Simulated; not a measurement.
# Ge2Au2Y2, PBE: a self-consistent calculation at fixed positions

Program: an electronic-structure code (development build), plane waves with its own PAW datasets. The cell is a known structure type with other elements put in, at an estimated volume. It was generated, and needn't be a real material.

## Input

Lengths are in Å, energies in eV and positions fractional. Keys for the starting density, mixing and convergence are left out.

```yaml
crystal:
  lattice:
    - [2.222484, 3.849455, 0.0]
    - [-2.222484, 3.849455, 0.0]
    - [0.0, 0.0, 7.699885]
  atoms:
    - { symbol: Ge, position: [0.3333, 0.3334, 0.4582] }
    - { symbol: Ge, position: [0.6666, 0.6667, 0.9582] }
    - { symbol: Au, position: [0.3333, 0.3334, 0.0014] }
    - { symbol: Au, position: [0.6666, 0.6667, 0.5014] }
    - { symbol: "Y", position: [0.0, 0.0, 0.25] }
    - { symbol: "Y", position: [0.0, 0.0, 0.75] }
kpoints:
  mp_grid: { grid: [5, 5, 3], shift: [0.0, 0.0, 0.5] }
magnetization:
  spin_polarized: false
scf:
  occupations: { method: fermi_dirac, width: 0.0137 }
  lower_state_search: "off"
hamiltonian:
  pseudopotentials: { kind: paw }
  xc: pbe
basis:
  ecutwfc: 420
```

## Result

- Free energy: -42590.9330 eV per cell, -7098.4888 eV per atom (its zero depends on the PAW datasets)
- Energy extrapolated to zero smearing: -42590.9315 eV per cell
- Valence electrons: 88
- k-points at the start of the run: 24
- Spin: not polarised

Electrons near each atom are the smooth valence density's integral over a sphere (radii in Å: Ge 1.40, Au 1.40, Y 1.40). The spheres may overlap, only waves up to 11 Å⁻¹ are summed, and the values aren't ionic charges.

| Atom | Electrons |
|---|---|
| Ge 1 | 13.10 |
| Ge 2 | 13.10 |
| Au 3 | 17.98 |
| Au 4 | 17.98 |
| Y 5 | 8.78 |
| Y 6 | 8.78 |

Long-wave Fourier components of the smooth valence density, as its integral over the cell times exp(-iG·r), in electrons:

| h k l | d, Å | Re | Im |
|---|---|---|---|
| 0 0 2 | 3.850 | 33.6 | 10.6 |
| 0 1 0 | 3.849 | -11.7 | 0.01 |
| 1 0 0 | 3.849 | -11.7 | -0.01 |
| 1 1 0 | 3.849 | -11.7 | 0.00 |
| 0 1 1 | 3.443 | -4.95 | -5.17 |
| 0 1 -1 | 3.443 | 4.94 | -5.18 |
| 1 0 1 | 3.443 | -4.94 | -5.18 |
| 1 0 -1 | 3.443 | 4.95 | -5.17 |
| 1 1 1 | 3.443 | 4.95 | 5.18 |
| 1 1 -1 | 3.443 | -4.95 | 5.18 |
| 0 1 2 | 2.722 | -27.7 | -4.40 |
| 0 1 -2 | 2.722 | -27.7 | 4.41 |
| 1 0 2 | 2.722 | -27.7 | -4.41 |
| 1 0 -2 | 2.722 | -27.7 | 4.40 |

This state isn't known to be the ground state.
